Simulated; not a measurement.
# Ir2Si2Tl, PBE: a self-consistent calculation at fixed positions

Program: an electronic-structure code (development build), plane waves with its own PAW datasets. The cell is a known structure type with other elements put in, then strained and with its atoms displaced. It was generated, and needn't be a real material.

## Input

Lengths are in Å, energies in eV and positions fractional. Keys for the starting density, mixing and convergence are left out.

```yaml
crystal:
  lattice:
    - [0.00192, 4.219167, 0.004142]
    - [4.221404, 0.00192, -0.000483]
    - [2.112241, 2.105581, -5.046709]
  atoms:
    - { symbol: Ir, position: [0.658161, 0.208662, 0.553451] }
    - { symbol: Ir, position: [0.151927, 0.673299, 0.545697] }
    - { symbol: Si, position: [0.370957, 0.336346, 0.254798] }
    - { symbol: Si, position: [0.613521, 0.654429, 0.782655] }
    - { symbol: Tl, position: [0.000292, 0.028851, 0.965684] }
kpoints:
  mp_grid: { grid: [5, 5, 4], shift: [0.5, 0.5, 0.0] }
magnetization:
  spin_polarized: false
scf:
  occupations: { method: fermi_dirac }
  lower_state_search: "off"
hamiltonian:
  pseudopotentials: { kind: paw }
  xc: pbe
basis:
  ecutwfc: 420
```

## Result

- Free energy: -36586.2080 eV per cell, -7317.2416 eV per atom (its zero depends on the PAW datasets)
- Energy extrapolated to zero smearing: -36586.1745 eV per cell
- Valence electrons: 55
- k-points at the start of the run: 51
- Spin: not polarised

Electrons near each atom are the smooth valence density's integral over a sphere (radii in Å: Ir 1.40, Si 1.40, Tl 1.40). The spheres may overlap, only waves up to 11 Å⁻¹ are summed, and the values aren't ionic charges.

| Atom | Electrons |
|---|---|
| Ir 1 | 16.14 |
| Ir 2 | 16.10 |
| Si 3 | 3.48 |
| Si 4 | 4.19 |
| Tl 5 | 11.33 |

Long-wave Fourier components of the smooth valence density, as its integral over the cell times exp(-iG·r), in electrons:

| h k l | d, Å | Re | Im |
|---|---|---|---|
| 0 0 1 | 5.048 | -16.2 | 10.7 |
| 1 0 0 | 3.896 | 6.45 | 0.18 |
| 0 1 1 | 3.895 | 8.72 | 0.76 |
| 0 1 0 | 3.894 | 4.06 | -2.56 |
| 1 0 1 | 3.890 | 4.70 | 1.70 |
| 1 1 1 | 2.986 | -6.57 | -11.9 |
| 1 -1 0 | 2.983 | -10.4 | -3.18 |
| 1 0 -1 | 2.634 | 6.62 | -1.08 |
| 0 1 2 | 2.632 | 3.62 | 1.96 |
| 0 1 -1 | 2.631 | 7.59 | -1.17 |
| 1 0 2 | 2.629 | 7.30 | 2.21 |
| 1 1 0 | 2.571 | 14.7 | 12.7 |
| 1 -1 -1 | 2.570 | 20.3 | 8.38 |
| 1 1 2 | 2.568 | 21.4 | 6.95 |

This state isn't known to be the ground state.
